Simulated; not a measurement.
# Ho3NIn, LC-ωPBE: a self-consistent calculation at fixed positions

Program: an electronic-structure code (development build), plane waves with its own PAW datasets. The cell is a known structure type with other elements put in, at an estimated volume. It was generated, and needn't be a real material.

## Input

Lengths are in Å, energies in eV and positions fractional. Keys for the starting density, mixing and convergence are left out.

```yaml
crystal:
  lattice:
    - [4.706788, 0.0, 0.0]
    - [0.0, 4.706788, 0.0]
    - [0.0, 0.0, 4.706788]
  atoms:
    - { symbol: Ho, position: [0.5, 0.5, 0.0] }
    - { symbol: Ho, position: [0.0, 0.5, 0.5] }
    - { symbol: Ho, position: [0.5, 0.0, 0.5] }
    - { symbol: "N", position: [0.5, 0.5, 0.5] }
    - { symbol: In, position: [0.0, 0.0, 0.0] }
kpoints:
  mp_grid: { grid: [2, 2, 2], shift: [0, 0, 0] }
magnetization:
  spin_polarized: false
scf:
  occupations: { method: fermi_dirac }
hamiltonian:
  pseudopotentials: { kind: paw }
  xc: lc_wpbe
basis:
  ecutwfc: 420
```

## Result

The hybrid ran on the mesh above. Its free energy and density were then corrected to a 4×4×4 mesh, by adding the change that a PBE run showed between the two meshes.

- Free energy: -39906.9107 eV per cell, -7981.3821 eV per atom (its zero depends on the PAW datasets)
- Valence electrons: 81
- Spin: not polarised

Electrons near each atom are the smooth valence density's integral over a sphere (radii in Å: Ho 1.40, N 1.02, In 1.40). The spheres may overlap, only waves up to 11 Å⁻¹ are summed, and the values aren't ionic charges.

| Atom | Electrons |
|---|---|
| Ho 1 | 18.89 |
| Ho 2 | 18.89 |
| Ho 3 | 18.89 |
| N 4 | 5.02 |
| In 5 | 11.67 |

Long-wave Fourier components of the smooth valence density, as its integral over the cell times exp(-iG·r), in electrons:

| h k l | d, Å | Re | Im |
|---|---|---|---|
| 0 0 1 | 4.707 | -11.0 | 0.00 |
| 0 1 0 | 4.707 | -11.0 | 0.00 |
| 1 0 0 | 4.707 | -11.0 | 0.00 |
| 0 1 1 | 3.328 | -2.24 | 0.00 |
| 0 1 -1 | 3.328 | -2.24 | 0.00 |
| 1 0 1 | 3.328 | -2.24 | 0.00 |
| 1 0 -1 | 3.328 | -2.24 | 0.00 |
| 1 1 0 | 3.328 | -2.21 | 0.00 |
| 1 -1 0 | 3.328 | -2.21 | 0.00 |
| 1 1 1 | 2.717 | 41.1 | 0.00 |
| 1 1 -1 | 2.717 | 41.1 | 0.00 |
| 1 -1 1 | 2.717 | 41.1 | 0.00 |
| 1 -1 -1 | 2.717 | 41.1 | 0.00 |
| 0 0 2 | 2.353 | 41.9 | 0.00 |

A later search on this cell and these settings reached a lower state, so the state above isn't the ground state.
